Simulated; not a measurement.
# GaTa4BSe7, r2SCAN: a self-consistent calculation at fixed positions

Program: an electronic-structure code (development build), plane waves with its own PAW datasets. The cell is a crystal's, with a point defect. It was generated, and needn't be a real material.

## Input

Lengths are in Å, energies in eV and positions fractional. Keys for the starting density, mixing and convergence are left out.

```yaml
crystal:
  lattice:
    - [-0.00124, 5.044177, 5.048642]
    - [5.038428, -0.0025, 5.049902]
    - [5.037945, 5.044955, -0.002018]
  atoms:
    - { symbol: Ga, position: [0.972457, 0.025055, 0.994077] }
    - { symbol: Ta, position: [0.582221, 0.592706, 0.611892] }
    - { symbol: Ta, position: [0.212657, 0.5954, 0.59018] }
    - { symbol: Ta, position: [0.608383, 0.631675, 0.167545] }
    - { symbol: Ta, position: [0.621684, 0.177133, 0.602174] }
    - { symbol: B, position: [0.359738, 0.362275, 0.343982] }
    - { symbol: Se, position: [0.899154, 0.329345, 0.388881] }
    - { symbol: Se, position: [0.384557, 0.366466, 0.920277] }
    - { symbol: Se, position: [0.342109, 0.950503, 0.346274] }
    - { symbol: Se, position: [0.838124, 0.871306, 0.862901] }
    - { symbol: Se, position: [0.417022, 0.876903, 0.849683] }
    - { symbol: Se, position: [0.886738, 0.865486, 0.410519] }
    - { symbol: Se, position: [0.896891, 0.386368, 0.851272] }
kpoints:
  mp_grid: { grid: [3, 3, 3], shift: [0.0, 0.0, 0.0] }
magnetization:
  spin_polarized: false
scf:
  occupations: { method: fermi_dirac }
  lower_state_search: "off"
hamiltonian:
  pseudopotentials: { kind: paw }
  xc: r2scan
basis:
  ecutwfc: 500
```

## Result

- Free energy: -82073.0549 eV per cell, -6313.3119 eV per atom (its zero depends on the PAW datasets)
- Energy extrapolated to zero smearing: -82072.9335 eV per cell
- Valence electrons: 180
- k-points at the start of the run: 14
- Spin: not polarised

Electrons near each atom are the smooth valence density's integral over a sphere (radii in Å: Ga 1.40, Ta 1.40, B 1.15, Se 1.40). The spheres may overlap, only waves up to 11 Å⁻¹ are summed, and the values aren't ionic charges.

| Atom | Electrons |
|---|---|
| Ga 1 | 12.33 |
| Ta 2 | 11.54 |
| Ta 3 | 11.34 |
| Ta 4 | 11.27 |
| Ta 5 | 11.65 |
| B 6 | 2.20 |
| Se 7 | 15.53 |
| Se 8 | 15.46 |
| Se 9 | 15.21 |
| Se 10 | 15.45 |
| Se 11 | 15.30 |
| Se 12 | 15.28 |
| Se 13 | 15.39 |

Long-wave Fourier components of the smooth valence density, as its integral over the cell times exp(-iG·r), in electrons:

| h k l | d, Å | Re | Im |
|---|---|---|---|
| 0 1 0 | 5.827 | 5.55 | 9.22 |
| 0 0 1 | 5.826 | -2.75 | 20.2 |
| 1 0 0 | 5.825 | -2.64 | 18.9 |
| 1 1 1 | 5.823 | -23.4 | -3.08 |
| 1 1 0 | 5.050 | 11.0 | -10.4 |
| 1 0 1 | 5.046 | -2.60 | -9.07 |
| 0 1 1 | 5.039 | 7.77 | -11.7 |
| 0 1 -1 | 3.571 | 3.10 | 4.75 |
| 2 1 1 | 3.568 | 25.6 | -10.7 |
| 1 0 -1 | 3.567 | 2.82 | 4.36 |
| 1 2 1 | 3.567 | 24.4 | -3.80 |
| 1 -1 0 | 3.566 | 5.02 | 8.43 |
| 1 1 2 | 3.565 | 26.8 | 8.66 |
| 1 1 -1 | 3.045 | 12.8 | -0.37 |

This state isn't known to be the ground state.
